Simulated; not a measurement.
# Ga2H2Sr, revPBE0: a self-consistent calculation at fixed positions

Program: an electronic-structure code (development build), plane waves with its own PAW datasets. The cell is strained, with displaced atoms. It was generated, and needn't be a real material.

## Input

Lengths are in Å, energies in eV and positions fractional. Keys for the starting density, mixing and convergence are left out.

```yaml
crystal:
  lattice:
    - [2.228702, 3.760733, -0.012367]
    - [-2.257189, 3.77718, -0.030335]
    - [0.019219, -0.02637, 4.761469]
  atoms:
    - { symbol: Ga, position: [0.342827, 0.331088, 0.469621] }
    - { symbol: Ga, position: [0.699066, 0.675475, 0.505324] }
    - { symbol: H, position: [0.410404, 0.314642, 0.102741] }
    - { symbol: H, position: [0.66438, 0.680455, 0.882192] }
    - { symbol: Sr, position: [0.976457, 0.030858, 0.039257] }
kpoints:
  mp_grid: { grid: [3, 3, 2], shift: [0, 0, 0] }
magnetization:
  spin_polarized: false
scf:
  occupations: { method: fermi_dirac, width: 0.0267 }
hamiltonian:
  pseudopotentials: { kind: paw }
  xc: revpbe0
basis:
  ecutwfc: 420
```

## Result

The hybrid ran on the mesh above. Its free energy and density were then corrected to a 5×5×4 mesh, by adding the change that a revPBE run showed between the two meshes.

- Free energy: -11156.8506 eV per cell, -2231.3701 eV per atom (its zero depends on the PAW datasets)
- Valence electrons: 38
- k-points at the start of the run: 10
- Spin: not polarised

Electrons near each atom are the smooth valence density's integral over a sphere (radii in Å: Ga 1.40, H 0.66, Sr 1.40). The spheres may overlap, only waves up to 11 Å⁻¹ are summed, and the values aren't ionic charges.

| Atom | Electrons |
|---|---|
| Ga 1 | 12.20 |
| Ga 2 | 12.18 |
| H 3 | 0.68 |
| H 4 | 0.65 |
| Sr 5 | 8.03 |

Long-wave Fourier components of the smooth valence density, as its integral over the cell times exp(-iG·r), in electrons:

| h k l | d, Å | Re | Im |
|---|---|---|---|
| 0 0 1 | 4.761 | -13.8 | -3.39 |
| 0 1 0 | 3.867 | -4.52 | -0.97 |
| 1 0 0 | 3.842 | -4.20 | 2.35 |
| 1 1 0 | 3.769 | -6.63 | 1.70 |
| 0 1 -1 | 3.021 | 15.3 | -0.79 |
| 1 0 1 | 2.992 | 9.16 | -0.50 |
| 1 0 -1 | 2.988 | 13.6 | -0.24 |
| 0 1 1 | 2.983 | 9.48 | -1.66 |
| 1 1 -1 | 2.971 | 11.9 | -0.80 |
| 1 1 1 | 2.939 | 16.8 | -2.25 |
| 0 0 2 | 2.381 | 18.5 | 0.90 |
| 1 -1 0 | 2.243 | 18.7 | -0.94 |
| 1 2 0 | 2.199 | 18.3 | -3.41 |
| 2 1 0 | 2.185 | 17.6 | -4.22 |

This state isn't known to be the ground state.
